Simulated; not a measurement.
# Rh5GdSrB4, PBE: a self-consistent calculation at fixed positions

Program: an electronic-structure code (development build), plane waves with its own PAW datasets. The cell is a crystal's, with a point defect. It was generated, and needn't be a real material.

## Input

Lengths are in Å, energies in eV and positions fractional. Keys for the starting density, mixing and convergence are left out.

```yaml
crystal:
  lattice:
    - [-5.566221, -0.000681, 0.000569]
    - [2.782513, -7.5e-05, 5.842128]
    - [2.783726, 5.029391, -0.000643]
  atoms:
    - { symbol: Rh, position: [0.244957, 0.519464, 0.513208] }
    - { symbol: Rh, position: [0.735671, 0.501316, 0.488984] }
    - { symbol: Rh, position: [0.961951, 0.962881, 0.480627] }
    - { symbol: Rh, position: [0.500103, 0.967117, 0.51064] }
    - { symbol: Rh, position: [0.483039, 0.002455, 0.971637] }
    - { symbol: Gd, position: [0.152442, 0.285757, 0.988026] }
    - { symbol: Sr, position: [0.843672, 0.728187, 0.981748] }
    - { symbol: B, position: [0.454048, 0.25569, 0.677458] }
    - { symbol: B, position: [0.780659, 0.226573, 0.357] }
    - { symbol: B, position: [0.556871, 0.723435, 0.350199] }
    - { symbol: B, position: [0.214386, 0.739546, 0.651573] }
kpoints:
  mp_grid: { grid: [4, 3, 4], shift: [0.0, 0.5, 0.5] }
magnetization:
  spin_polarized: false
scf:
  occupations: { method: fermi_dirac }
  lower_state_search: "off"
hamiltonian:
  pseudopotentials: { kind: paw }
  xc: pbe
basis:
  ecutwfc: 420
```

## Result

- Free energy: -45512.4200 eV per cell, -4137.4927 eV per atom (its zero depends on the PAW datasets)
- Energy extrapolated to zero smearing: -45511.9299 eV per cell
- Valence electrons: 125
- k-points at the start of the run: 24
- Spin: not polarised

Electrons near each atom are the smooth valence density's integral over a sphere (radii in Å: Rh 1.40, Gd 1.40, Sr 1.40, B 1.15). The spheres may overlap, only waves up to 11 Å⁻¹ are summed, and the values aren't ionic charges.

| Atom | Electrons |
|---|---|
| Rh 1 | 16.76 |
| Rh 2 | 16.71 |
| Rh 3 | 16.64 |
| Rh 4 | 16.67 |
| Rh 5 | 16.40 |
| Gd 6 | 15.79 |
| Sr 7 | 8.16 |
| B 8 | 2.73 |
| B 9 | 2.81 |
| B 10 | 3.30 |
| B 11 | 3.37 |

Long-wave Fourier components of the smooth valence density, as its integral over the cell times exp(-iG·r), in electrons:

| h k l | d, Å | Re | Im |
|---|---|---|---|
| 0 1 0 | 5.842 | 9.61 | 1.21 |
| 0 0 1 | 5.029 | -26.3 | 4.17 |
| 1 0 -1 | 4.496 | -6.45 | -6.54 |
| 1 -1 -1 | 4.495 | 0.97 | 5.17 |
| 1 0 0 | 4.495 | -6.36 | -3.66 |
| 1 -1 0 | 4.495 | -2.18 | 7.04 |
| 0 1 -1 | 3.812 | 9.05 | -14.9 |
| 0 1 1 | 3.811 | 10.1 | -12.9 |
| 1 1 -1 | 3.042 | -23.5 | -0.46 |
| 1 1 0 | 3.042 | -21.8 | 0.12 |
| 1 -2 -1 | 3.042 | -24.5 | 2.55 |
| 1 -2 0 | 3.042 | -19.6 | 2.64 |
| 0 2 0 | 2.921 | 31.2 | 8.21 |
| 1 0 -2 | 2.789 | 3.95 | -4.13 |

This state isn't known to be the ground state.
